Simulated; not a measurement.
# Li2SnCu, LDA with spin-orbit coupling: a self-consistent calculation at fixed positions

Program: an electronic-structure code (development build), plane waves with its own PAW datasets. The cell is a crystal's, with a point defect. It was generated, and needn't be a real material.

## Input

Lengths are in Å, energies in eV and positions fractional. Keys for the starting density, mixing and convergence are left out.

```yaml
crystal:
  lattice:
    - [0.011239, 3.291783, 3.306549]
    - [3.297826, -0.002414, 3.320201]
    - [3.290665, 3.298276, 0.004747]
  atoms:
    - { symbol: Li, position: [0.254187, 0.254951, 0.209232] }
    - { symbol: Li, position: [0.769799, 0.7764, 0.729316] }
    - { symbol: Sn, position: [0.031055, 0.98805, 0.005085] }
    - { symbol: Cu, position: [0.527961, 0.496979, 0.493418] }
kpoints:
  mp_grid: { grid: [5, 5, 5], shift: [0.0, 0.5, 0.5] }
magnetization:
  noncollinear: true
  spin_orbit: true
scf:
  occupations: { method: fermi_dirac }
hamiltonian:
  pseudopotentials: { kind: paw_fr }
  xc: lda
basis:
  ecutwfc: 420
```

## Result

- Free energy: -12841.2348 eV per cell, -3210.3087 eV per atom (its zero depends on the PAW datasets)
- Energy extrapolated to zero smearing: -12841.2016 eV per cell
- Valence electrons: 39
- k-points at the start of the run: 63
- Spin: spinor wavefunctions, with every site's spin moment under 0.01 μB

Electrons near each atom are the smooth valence density's integral over a sphere (radii in Å: Li 1.40, Sn 1.40, Cu 1.40). The spheres may overlap, only waves up to 11 Å⁻¹ are summed, and the values aren't ionic charges.

| Atom | Electrons |
|---|---|
| Li 1 | 2.76 |
| Li 2 | 2.72 |
| Sn 3 | 12.19 |
| Cu 4 | 18.19 |

Long-wave Fourier components of the smooth valence density, as the integral over the cell of the density times exp(-iG·r), in electrons:

| h k l | d, Å | Re | Im |
|---|---|---|---|
| 0 1 0 | 3.818 | -5.95 | 0.40 |
| 1 1 1 | 3.814 | -7.00 | 0.35 |
| 0 0 1 | 3.807 | -5.94 | -0.92 |
| 1 0 0 | 3.797 | -5.95 | 0.89 |
| 1 1 0 | 3.311 | 19.9 | -2.75 |
| 1 0 1 | 3.296 | 19.7 | -4.49 |
| 0 1 1 | 3.289 | 20.1 | 0.92 |
| 1 2 1 | 2.340 | 22.0 | -1.96 |
| 0 1 -1 | 2.339 | 22.1 | -0.53 |
| 2 1 1 | 2.333 | 21.2 | -5.95 |
| 1 1 2 | 2.329 | 21.8 | -1.43 |
| 1 0 -1 | 2.327 | 21.6 | -4.59 |
| 1 -1 0 | 2.327 | 21.7 | -4.05 |
| 1 2 0 | 1.999 | -6.62 | 1.47 |

This state isn't known to be the ground state.
